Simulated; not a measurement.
# Au4H7Mo, a composed functional: a self-consistent calculation at fixed positions

Program: an electronic-structure code (development build), plane waves with its own PAW datasets. The cell is a crystal's, with a point defect. It was generated, and needn't be a real material.

## Input

Lengths are in Å, energies in eV and positions fractional. Keys for the starting density, mixing and convergence are left out.

```yaml
crystal:
  lattice:
    - [5.654395, 0.002599, 0.003475]
    - [0.001568, 3.395203, 0.001046]
    - [0.003978, 0.001983, 6.383756]
  atoms:
    - { symbol: Au, position: [0.262455, 0.223149, 0.386718] }
    - { symbol: Au, position: [0.243911, 0.72698, 0.8952] }
    - { symbol: Au, position: [0.76449, 0.292618, 0.106402] }
    - { symbol: Au, position: [0.732556, 0.725472, 0.616832] }
    - { symbol: H, position: [0.132555, 0.244086, 0.081071] }
    - { symbol: H, position: [0.344464, 0.757982, 0.561493] }
    - { symbol: H, position: [0.614273, 0.254702, 0.437198] }
    - { symbol: H, position: [0.868989, 0.759622, 0.922153] }
    - { symbol: H, position: [0.028874, 0.252097, 0.667944] }
    - { symbol: H, position: [0.453507, 0.759635, 0.163573] }
    - { symbol: H, position: [0.541781, 0.242203, 0.849235] }
    - { symbol: Mo, position: [0.979456, 0.736662, 0.331821] }
kpoints:
  mp_grid: { grid: [3, 5, 3], shift: [0.0, 0.0, 0.5] }
magnetization:
  spin_polarized: false
scf:
  occupations: { method: fermi_dirac }
  lower_state_search: "off"
hamiltonian:
  pseudopotentials: { kind: paw }
  xc: { exchange: r2scan, correlation: pbe }
total_charge: 2
basis:
  ecutwfc: 500
```

## Result

- Free energy: -57740.8595 eV per cell, -4811.7383 eV per atom (its zero depends on the PAW datasets)
- Energy extrapolated to zero smearing: -57740.7739 eV per cell
- Valence electrons: 95
- k-points at the start of the run: 23
- Spin: not polarised

Electrons near each atom are the smooth valence density's integral over a sphere (radii in Å: Au 1.40, H 0.66, Mo 1.40). The spheres may overlap, only waves up to 11 Å⁻¹ are summed, and the values aren't ionic charges.

| Atom | Electrons |
|---|---|
| Au 1 | 18.04 |
| Au 2 | 17.48 |
| Au 3 | 17.81 |
| Au 4 | 17.77 |
| H 5 | 0.51 |
| H 6 | 0.55 |
| H 7 | 0.53 |
| H 8 | 0.52 |
| H 9 | 0.43 |
| H 10 | 0.48 |
| H 11 | 0.51 |
| Mo 12 | 12.95 |

Long-wave Fourier components of the smooth valence density, as its integral over the cell times exp(-iG·r), in electrons:

| h k l | d, Å | Re | Im |
|---|---|---|---|
| 0 0 1 | 6.384 | -4.11 | -9.57 |
| 1 0 0 | 5.654 | 9.68 | 1.03 |
| 1 0 1 | 4.235 | -1.21 | -9.15 |
| 1 0 -1 | 4.230 | -0.28 | 8.35 |
| 0 1 0 | 3.395 | -5.67 | 8.18 |
| 0 0 2 | 3.192 | 5.63 | 6.30 |
| 0 1 1 | 2.998 | -25.6 | -4.06 |
| 0 1 -1 | 2.997 | 18.6 | -2.04 |
| 1 1 0 | 2.912 | -1.80 | 0.81 |
| 1 -1 0 | 2.910 | -0.15 | -11.1 |
| 2 0 0 | 2.827 | -35.4 | 2.16 |
| 1 0 2 | 2.781 | 36.6 | 4.00 |
| 1 0 -2 | 2.778 | -43.5 | -6.31 |
| 1 1 1 | 2.651 | 33.1 | -0.14 |

This state isn't known to be the ground state.
